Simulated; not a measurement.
# Th2Te2O2, r2SCAN: a self-consistent calculation at fixed positions

Program: an electronic-structure code (development build), plane waves with its own PAW datasets. The cell matches entry 4329801 of the Crystallography Open Database, at 1.039 times its volume per atom.

## Input

Lengths are in Å, energies in eV and positions fractional. Keys for the starting density, mixing and convergence are left out.

```yaml
crystal:
  lattice:
    - [4.170603, 0.0, 0.0]
    - [0.0, 4.170603, 0.0]
    - [0.0, 0.0, 7.62637]
  atoms:
    - { symbol: Th, position: [0.25, 0.25, 0.17116] }
    - { symbol: Th, position: [0.75, 0.75, 0.82884] }
    - { symbol: Te, position: [0.25, 0.25, 0.63421] }
    - { symbol: Te, position: [0.75, 0.75, 0.36579] }
    - { symbol: O, position: [0.75, 0.25, 0.0] }
    - { symbol: O, position: [0.25, 0.75, 0.0] }
kpoints:
  mp_grid: { grid: [4, 4, 3], shift: [0.5, 0.5, 0.0] }
magnetization:
  spin_polarized: false
scf:
  occupations: { method: cold, width: 0.0108 }
  lower_state_search: "off"
hamiltonian:
  pseudopotentials: { kind: paw }
  xc: r2scan
basis:
  ecutwfc: 500
```

## Result

- Free energy: -41628.0343 eV per cell, -6938.0057 eV per atom (its zero depends on the PAW datasets)
- Energy extrapolated to zero smearing: -41628.0343 eV per cell
- Valence electrons: 68
- k-points at the start of the run: 6
- Spin: not polarised

Electrons near each atom are the smooth valence density's integral over a sphere (radii in Å: Th 1.40, Te 1.40, O 0.95). The spheres may overlap, only waves up to 11 Å⁻¹ are summed, and the values aren't ionic charges.

| Atom | Electrons |
|---|---|
| Th 1 | 8.45 |
| Th 2 | 8.45 |
| Te 3 | 14.26 |
| Te 4 | 14.26 |
| O 5 | 5.73 |
| O 6 | 5.73 |

Long-wave Fourier components of the smooth valence density, as its integral over the cell times exp(-iG·r), in electrons:

| h k l | d, Å | Re | Im |
|---|---|---|---|
| 0 0 1 | 7.626 | 1.37 | 0.00 |
| 0 0 2 | 3.813 | 1.23 | 0.00 |
| 0 1 1 | 3.659 | 7.15 | 0.00 |
| 0 1 -1 | 3.659 | -7.15 | 0.00 |
| 1 0 1 | 3.659 | 7.15 | 0.00 |
| 1 0 -1 | 3.659 | -7.15 | 0.00 |
| 1 1 0 | 2.949 | -16.9 | 0.00 |
| 1 -1 0 | 2.949 | 16.9 | 0.00 |
| 0 1 2 | 2.814 | -23.2 | 0.00 |
| 0 1 -2 | 2.814 | 23.2 | 0.00 |
| 1 0 2 | 2.814 | -23.2 | 0.00 |
| 1 0 -2 | 2.814 | 23.2 | 0.00 |
| 1 1 1 | 2.751 | 17.1 | 0.00 |
| 1 1 -1 | 2.751 | 17.1 | 0.00 |

This state isn't known to be the ground state.
